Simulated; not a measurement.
# Fe2LuF2, B3LYP: a self-consistent calculation at fixed positions

Program: an electronic-structure code (development build), plane waves with its own PAW datasets. The cell is a known structure type with other elements put in, then strained and with its atoms displaced. It was generated, and needn't be a real material.

## Input

Lengths are in Å, energies in eV and positions fractional. Keys for the starting density, mixing and convergence are left out.

```yaml
crystal:
  lattice:
    - [-0.010004, 3.653894, 0.016966]
    - [3.569932, -0.010004, -0.019171]
    - [1.805409, 1.799428, -4.924334]
  atoms:
    - { symbol: Fe, position: [0.765488, 0.232996, 0.467663], spin: 4.0 }
    - { symbol: Fe, position: [0.232163, 0.764151, 0.472098], spin: 4.0 }
    - { symbol: Lu, position: [0.91663, 0.001553, 0.999001], spin: 0.0 }
    - { symbol: F, position: [0.398447, 0.387429, 0.227896], spin: 0.0 }
    - { symbol: F, position: [0.649207, 0.592469, 0.778273], spin: 0.0 }
kpoints:
  mp_grid: { grid: [3, 3, 2], shift: [0, 0, 0] }
magnetization:
  spin_polarized: true
scf:
  occupations: { method: fermi_dirac, width: 0.0833 }
hamiltonian:
  pseudopotentials: { kind: paw }
  xc: b3lyp
basis:
  ecutwfc: 420
```

## Result

The hybrid ran on the mesh above. Its free energy and density were then corrected to a 5×5×4 mesh, by adding the change that a BLYP run showed between the two meshes.

- Free energy: -25336.4326 eV per cell, -5067.2865 eV per atom (its zero depends on the PAW datasets)
- Valence electrons: 71
- k-points at the start of the run: 10
- Spin: collinear
- Total spin moment of the cell: about 4.9 μB

Electrons near each atom are the smooth valence density's integral over a sphere (radii in Å: Fe 1.40, Lu 1.40, F 0.96). The spheres may overlap, only waves up to 11 Å⁻¹ are summed, and the values aren't ionic charges. The spin moments are the program's own, from other spheres that don't overlap.

| Atom | Electrons | Spin moment, μB |
|---|---|---|
| Fe 1 | 15.66 | 2.76 |
| Fe 2 | 15.70 | 2.75 |
| Lu 3 | 22.83 | -0.18 |
| F 4 | 6.80 | 0.02 |
| F 5 | 6.75 | 0.02 |

Long-wave Fourier components of the smooth valence density, as its integral over the cell times exp(-iG·r), in electrons:

| h k l | d, Å | Re | Im |
|---|---|---|---|
| 0 0 1 | 4.923 | -4.36 | -5.18 |
| 1 0 0 | 3.436 | 10.5 | 10.5 |
| 1 0 1 | 3.415 | 4.51 | 10.4 |
| 0 1 1 | 3.367 | 7.38 | -1.00 |
| 0 1 0 | 3.345 | 11.5 | -0.71 |
| 1 -1 0 | 2.560 | 2.78 | 5.86 |
| 1 1 1 | 2.546 | 3.17 | 2.45 |
| 0 0 2 | 2.461 | 24.5 | 7.98 |
| 1 0 -1 | 2.453 | 16.1 | 7.24 |
| 1 0 2 | 2.430 | 18.2 | 7.42 |
| 0 1 2 | 2.429 | 22.5 | 1.10 |
| 0 1 -1 | 2.404 | 17.3 | 0.45 |
| 1 -1 -1 | 2.285 | 30.7 | 3.56 |
| 1 1 2 | 2.263 | 31.2 | 14.2 |

This state isn't known to be the ground state. A hybrid can settle in a wrong state on a partly filled d or f shell, so these values are doubtful.
